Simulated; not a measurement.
# Ru2I2PdHg, PBE +U: a self-consistent calculation at fixed positions

Program: an electronic-structure code (development build), plane waves with its own PAW datasets. The cell is a stack of two films. It was generated, and needn't be a real material.

## Input

Lengths are in Å, energies in eV and positions fractional. Keys for the starting density, mixing and convergence are left out.

```yaml
crystal:
  lattice:
    - [3.707827, -0.07866, 0.080468]
    - [-0.111242, 4.834147, -0.090789]
    - [0.191859, -0.153065, 8.833011]
  atoms:
    - { symbol: Ru, position: [0.628795, 0.383102, 0.194106], spin: 2.0 }
    - { symbol: Ru, position: [0.602273, 0.933209, 0.525273], spin: -2.0 }
    - { symbol: I, position: [0.194785, 0.912819, 0.194219] }
    - { symbol: I, position: [0.066976, 0.436765, 0.481953] }
    - { symbol: Pd, position: [0.732855, 0.919761, 0.876649], spin: 1.0 }
    - { symbol: Hg, position: [0.170526, 0.425187, 0.882936] }
kpoints:
  mp_grid: { grid: [5, 4, 2], shift: [0.5, 0.5, 0.5] }
magnetization:
  spin_polarized: true
scf:
  occupations: { method: fermi_dirac, width: 0.1099 }
  lower_state_search: "off"
hamiltonian:
  pseudopotentials: { kind: paw }
  xc: pbe
  hubbard:
    projectors: all-electron-ortho-atomic
    sites: [{ species: Ru, l: d, u_eff: 1.16 }]
basis:
  ecutwfc: 420
```

## Result

- Free energy: -47561.7690 eV per cell, -7926.9615 eV per atom (its zero depends on the PAW datasets)
- Energy extrapolated to zero smearing: -47561.7097 eV per cell
- Valence electrons: 104
- k-points at the start of the run: 20
- Spin: collinear
- Total spin moment of the cell: about 0.1 μB

Electrons near each atom are the smooth valence density's integral over a sphere (radii in Å: Ru 1.40, I 1.40, Pd 1.40, Hg 1.40). The spheres may overlap, only waves up to 11 Å⁻¹ are summed, and the values aren't ionic charges. The spin moments are the program's own, from other spheres that don't overlap.

| Atom | Electrons | Spin moment, μB |
|---|---|---|
| Ru 1 | 14.63 | 2.16 |
| Ru 2 | 14.54 | -2.29 |
| I 3 | 15.07 | 0.03 |
| I 4 | 15.05 | 0.04 |
| Pd 5 | 16.95 | -0.06 |
| Hg 6 | 18.46 | 0.01 |

Long-wave Fourier components of the smooth valence density, as its integral over the cell times exp(-iG·r), in electrons:

| h k l | d, Å | Re | Im |
|---|---|---|---|
| 0 0 1 | 8.823 | 6.22 | -3.74 |
| 0 1 0 | 4.829 | -0.14 | -1.75 |
| 0 0 2 | 4.411 | 6.87 | 13.0 |
| 0 1 -1 | 4.299 | 2.95 | -1.65 |
| 0 1 1 | 4.175 | -2.87 | 0.03 |
| 1 0 0 | 3.703 | 3.41 | -0.31 |
| 1 0 1 | 3.467 | -3.98 | 1.73 |
| 1 0 -1 | 3.364 | 5.88 | -6.95 |
| 0 1 -2 | 3.315 | -4.38 | 7.71 |
| 0 1 2 | 3.202 | -1.48 | -6.59 |
| 1 -1 0 | 3.001 | -9.17 | 19.5 |
| 0 0 3 | 2.941 | -49.6 | 28.9 |
| 1 0 2 | 2.897 | 4.95 | 13.4 |
| 1 -1 1 | 2.891 | -20.2 | -0.70 |

This state isn't known to be the ground state.
